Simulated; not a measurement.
# Cm2O4, PBE +U: a self-consistent calculation at fixed positions

Program: an electronic-structure code (development build), plane waves with its own PAW datasets. The cell is a known structure type with other elements put in, at an estimated volume. It was generated, and needn't be a real material.

## Input

Lengths are in Å, energies in eV and positions fractional. Keys for the starting density, mixing and convergence are left out.

```yaml
crystal:
  lattice:
    - [2.7172273, 2.7172273, 0.0]
    - [-2.7172273, 2.7172273, 0.0]
    - [0.0, 0.0, 5.4344546]
  atoms:
    - { symbol: Cm, position: [0.0, 0.0, 0.0], spin: 6.0 }
    - { symbol: Cm, position: [0.5, 0.5, 0.5], spin: -6.0 }
    - { symbol: O, position: [0.5, 0.0, 0.25] }
    - { symbol: O, position: [0.0, 0.5, 0.75] }
    - { symbol: O, position: [0.5, 0.0, 0.75] }
    - { symbol: O, position: [0.0, 0.5, 0.25] }
kpoints:
  mp_grid: { grid: [5, 5, 4], shift: [0.0, 0.0, 0.5] }
magnetization:
  spin_polarized: true
scf:
  occupations: { method: gaussian, width: 0.0298 }
hamiltonian:
  pseudopotentials: { kind: paw }
  xc: pbe
  hubbard:
    projectors: all-electron-ortho-atomic
    sites: [{ species: Cm, l: f, u_eff: 6.64 }]
basis:
  ecutwfc: 420
```

## Result

- Free energy: -34662.2357 eV per cell, -5777.0393 eV per atom (its zero depends on the PAW datasets)
- Energy extrapolated to zero smearing: -34662.2347 eV per cell
- Valence electrons: 60
- k-points at the start of the run: 12
- Spin: collinear
- Total spin moment of the cell: about -12.0 μB

Electrons near each atom are the smooth valence density's integral over a sphere (radii in Å: Cm 1.40, O 0.95). The spheres may overlap, only waves up to 11 Å⁻¹ are summed, and the values aren't ionic charges. The spin moments are the program's own, from other spheres that don't overlap.

| Atom | Electrons | Spin moment, μB |
|---|---|---|
| Cm 1 | 15.48 | -6.29 |
| Cm 2 | 15.48 | -6.29 |
| O 3 | 5.65 | 0.41 |
| O 4 | 5.65 | 0.41 |
| O 5 | 5.65 | 0.41 |
| O 6 | 5.65 | 0.41 |

Long-wave Fourier components of the smooth valence density, as its integral over the cell times exp(-iG·r), in electrons:

| h k l | d, Å | Re | Im |
|---|---|---|---|
| 0 1 1 | 3.138 | 20.1 | 0.00 |
| 0 1 -1 | 3.138 | 20.1 | 0.00 |
| 1 0 1 | 3.138 | 20.1 | 0.00 |
| 1 0 -1 | 3.138 | 20.1 | 0.00 |
| 0 0 2 | 2.717 | 0.35 | 0.00 |
| 1 1 0 | 2.717 | 0.35 | 0.00 |
| 1 -1 0 | 2.717 | 0.35 | 0.00 |
| 0 2 0 | 1.921 | 21.5 | 0.00 |
| 1 1 2 | 1.921 | 21.5 | 0.00 |
| 1 1 -2 | 1.921 | 21.5 | 0.00 |
| 1 -1 2 | 1.921 | 21.5 | 0.00 |
| 1 -1 -2 | 1.921 | 21.5 | 0.00 |
| 2 0 0 | 1.921 | 21.5 | 0.00 |
| 0 1 3 | 1.639 | 6.98 | 0.00 |

This state isn't known to be the ground state. An open f shell has many self-consistent states, and a run often ends in a higher one.
